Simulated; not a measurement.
# Ag6Sb2S, a composed functional: a self-consistent calculation at fixed positions

Program: an electronic-structure code (development build), plane waves with its own PAW datasets. The cell is a crystal's, with a point defect. It was generated, and needn't be a real material.

## Input

Lengths are in Å, energies in eV and positions fractional. Keys for the starting density, mixing and convergence are left out.

```yaml
crystal:
  lattice:
    - [6.252929, 0.017613, 0.089534]
    - [0.014261, 5.107535, -0.058813]
    - [0.078323, -0.063543, 5.483113]
  atoms:
    - { symbol: Ag, position: [0.242566, 0.010365, 0.871312] }
    - { symbol: Ag, position: [0.745404, 0.002366, 0.804006] }
    - { symbol: Ag, position: [0.772774, 0.488403, 0.160473] }
    - { symbol: Ag, position: [0.259866, 0.464056, 0.18942] }
    - { symbol: Sb, position: [0.049054, 0.983045, 0.318966] }
    - { symbol: Sb, position: [0.519567, 0.483007, 0.648975] }
    - { symbol: Ag, position: [0.005018, 0.491728, 0.68092] }
    - { symbol: Ag, position: [0.507074, 0.005082, 0.385593] }
    - { symbol: S, position: [0.480154, 0.794423, 0.994243] }
kpoints:
  mp_grid: { grid: [3, 4, 4], shift: [0.0, 0.5, 0.0] }
magnetization:
  spin_polarized: false
scf:
  occupations: { method: fermi_dirac }
  lower_state_search: "off"
hamiltonian:
  pseudopotentials: { kind: paw }
  xc: { exchange: r2scan, correlation: pbesol }
total_charge: 2
basis:
  ecutwfc: 500
```

## Result

- Free energy: -59624.6581 eV per cell, -6624.9620 eV per atom (its zero depends on the PAW datasets)
- Energy extrapolated to zero smearing: -59624.6006 eV per cell
- Valence electrons: 148
- k-points at the start of the run: 24
- Spin: not polarised

Electrons near each atom are the smooth valence density's integral over a sphere (radii in Å: Ag 1.40, Sb 1.40, S 1.32). The spheres may overlap, only waves up to 11 Å⁻¹ are summed, and the values aren't ionic charges.

| Atom | Electrons |
|---|---|
| Ag 1 | 18.40 |
| Ag 2 | 18.09 |
| Ag 3 | 17.86 |
| Ag 4 | 18.00 |
| Sb 5 | 12.88 |
| Sb 6 | 12.96 |
| Ag 7 | 17.84 |
| Ag 8 | 18.05 |
| S 9 | 6.15 |

Long-wave Fourier components of the smooth valence density, as its integral over the cell times exp(-iG·r), in electrons:

| h k l | d, Å | Re | Im |
|---|---|---|---|
| 1 0 0 | 6.251 | -3.64 | -2.83 |
| 0 0 1 | 5.480 | 4.56 | 1.17 |
| 0 1 0 | 5.106 | 1.64 | -3.22 |
| 1 0 1 | 4.181 | -3.55 | 1.18 |
| 1 0 -1 | 4.063 | 12.2 | -7.53 |
| 1 1 0 | 3.966 | -13.0 | -5.30 |
| 1 -1 0 | 3.943 | -8.83 | -2.10 |
| 0 1 -1 | 3.780 | 0.63 | -7.32 |
| 0 1 1 | 3.693 | -1.07 | 10.7 |
| 1 -1 1 | 3.257 | 1.25 | -6.36 |
| 1 1 1 | 3.213 | 1.62 | -11.2 |
| 1 1 -1 | 3.213 | 6.72 | -7.84 |
| 1 -1 -1 | 3.147 | 10.8 | 2.35 |
| 2 0 0 | 3.126 | -6.36 | -5.40 |

This state isn't known to be the ground state.
